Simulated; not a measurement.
# Sr6Ga2N6, a composed functional: a self-consistent calculation at fixed positions

Program: an electronic-structure code (development build), plane waves with its own PAW datasets. The cell is a known structure type with other elements put in, at an estimated volume, with no exact symmetry. It was generated, and needn't be a real material.

## Input

Lengths are in Å, energies in eV and positions fractional. Keys for the starting density, mixing and convergence are left out.

```yaml
crystal:
  lattice:
    - [7.19468931, -0.06922729, -0.08423543]
    - [-3.65729668, 6.79944851, 0.26513538]
    - [-0.06008892, 0.18369945, 5.18199524]
  atoms:
    - { symbol: Sr, position: [0.360536, 0.25528, 0.256653] }
    - { symbol: Sr, position: [0.066749, 0.348657, 0.741254] }
    - { symbol: Sr, position: [0.712501, 0.080359, 0.241618] }
    - { symbol: Sr, position: [0.623664, 0.700574, 0.794392] }
    - { symbol: Sr, position: [0.918755, 0.641241, 0.25474] }
    - { symbol: Sr, position: [0.261663, 0.909589, 0.762214] }
    - { symbol: Ga, position: [0.317281, 0.65787, 0.27632] }
    - { symbol: Ga, position: [0.673535, 0.34529, 0.732224] }
    - { symbol: "N", position: [0.09515, 0.416813, 0.271624] }
    - { symbol: "N", position: [0.701723, 0.092056, 0.719407] }
    - { symbol: "N", position: [0.568482, 0.701973, 0.247971] }
    - { symbol: "N", position: [0.915852, 0.600723, 0.746327] }
    - { symbol: "N", position: [0.29755, 0.911662, 0.272595] }
    - { symbol: "N", position: [0.356233, 0.308547, 0.773608] }
kpoints:
  mp_grid: { grid: [3, 3, 4], shift: [0.5, 0.0, 0.0] }
magnetization:
  spin_polarized: false
scf:
  occupations: { method: fermi_dirac }
  lower_state_search: "off"
hamiltonian:
  pseudopotentials: { kind: paw }
  xc: { exchange: { rpbe: 0.74, slater: 0.26 }, correlation: pbe }
basis:
  ecutwfc: 420
```

## Result

- Free energy: -30879.8161 eV per cell, -2205.7011 eV per atom (its zero depends on the PAW datasets)
- Energy extrapolated to zero smearing: -30879.8117 eV per cell
- Valence electrons: 116
- k-points at the start of the run: 19
- Spin: not polarised

Electrons near each atom are the smooth valence density's integral over a sphere (radii in Å: Sr 1.40, Ga 1.40, N 1.02). The spheres may overlap, only waves up to 11 Å⁻¹ are summed, and the values aren't ionic charges.

| Atom | Electrons |
|---|---|
| Sr 1 | 8.18 |
| Sr 2 | 8.38 |
| Sr 3 | 8.18 |
| Sr 4 | 8.19 |
| Sr 5 | 8.24 |
| Sr 6 | 8.17 |
| Ga 7 | 13.58 |
| Ga 8 | 12.51 |
| N 9 | 4.85 |
| N 10 | 4.69 |
| N 11 | 4.96 |
| N 12 | 4.78 |
| N 13 | 4.76 |
| N 14 | 4.70 |

Long-wave Fourier components of the smooth valence density, as the integral over the cell of the density times exp(-iG·r), in electrons:

| h k l | d, Å | Re | Im |
|---|---|---|---|
| 0 1 0 | 6.752 | -15.0 | 0.28 |
| 1 -1 0 | 6.394 | -15.2 | -0.21 |
| 1 0 0 | 6.303 | -11.3 | -2.48 |
| 0 0 1 | 5.172 | -2.62 | -0.30 |
| 0 1 1 | 4.248 | 18.1 | -0.39 |
| 1 -1 -1 | 4.128 | -10.7 | -3.12 |
| 1 0 1 | 4.022 | -18.1 | 3.27 |
| 0 1 -1 | 3.977 | -15.5 | 3.29 |
| 1 0 -1 | 3.975 | 16.0 | -0.46 |
| 1 -1 1 | 3.923 | 19.3 | 2.15 |
| 1 -2 0 | 3.846 | -2.68 | -0.02 |
| 1 1 0 | 3.786 | -2.60 | -1.23 |
| 2 -1 0 | 3.596 | -5.30 | -2.99 |
| 0 2 0 | 3.376 | -14.3 | -2.40 |

This state isn't known to be the ground state.
